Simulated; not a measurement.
# OH2, a composed functional: a self-consistent calculation at fixed positions

Program: an electronic-structure code (development build), plane waves with its own PAW datasets. The system is an isolated atom, molecule or cluster in a periodic box.

## Input

Lengths are in Å, energies in eV and positions fractional. Keys for the starting density, mixing and convergence are left out.

```yaml
crystal:
  lattice:
    - [8.965272, 0.0, 0.0]
    - [0.0, 9.21062, 0.0]
    - [0.0, 0.0, 8.978226]
  atoms:
    - { symbol: O, position: [0.459627678, 0.483523624, 0.449850107] }
    - { symbol: H, position: [0.450500097, 0.438499918, 0.550149893] }
    - { symbol: H, position: [0.549499903, 0.561500082, 0.450672183] }
kpoints:
  mp_grid: { grid: [1, 1, 1], shift: [0, 0, 0] }
magnetization:
  spin_polarized: false
scf:
  occupations: { method: fermi_dirac }
hamiltonian:
  pseudopotentials: { kind: paw }
  xc:
    exchange: pbe
    correlation: pbe
    exx: { coeff: 0.31, omega: 0.173 }
basis:
  ecutwfc: 420
```

## Result

- Free energy: -598.6959 eV per cell, -199.5653 eV per atom (its zero depends on the PAW datasets)
- Valence electrons: 8
- k-points at the start of the run: 1
- Spin: not polarised

Electrons near each atom are the smooth valence density's integral over a sphere (radii in Å: O 0.95, H 0.66). The spheres may overlap, only waves up to 11 Å⁻¹ are summed, and the values aren't ionic charges.

| Atom | Electrons |
|---|---|
| O 1 | 5.86 |
| H 2 | 0.98 |
| H 3 | 0.80 |

Long-wave Fourier components of the smooth valence density, as its integral over the cell times exp(-iG·r), in electrons:

| h k l | d, Å | Re | Im |
|---|---|---|---|
| 0 1 0 | 9.211 | -7.54 | -0.65 |
| 0 0 1 | 8.978 | -7.28 | -1.97 |
| 1 0 0 | 8.965 | -7.38 | -1.59 |
| 0 1 1 | 6.429 | 6.78 | 2.46 |
| 0 1 -1 | 6.429 | 6.96 | -1.28 |
| 1 1 0 | 6.424 | 6.72 | 2.13 |
| 1 -1 0 | 6.424 | 7.21 | 0.90 |
| 1 0 1 | 6.344 | 6.36 | 3.26 |
| 1 0 -1 | 6.344 | 7.10 | -0.37 |
| 1 1 1 | 5.225 | -5.68 | -3.62 |
| 1 1 -1 | 5.225 | -6.56 | -0.24 |
| 1 -1 1 | 5.225 | -6.30 | -2.60 |
| 1 -1 -1 | 5.225 | -6.85 | 0.94 |
| 0 2 0 | 4.605 | 6.34 | 1.15 |

This state isn't known to be the ground state.
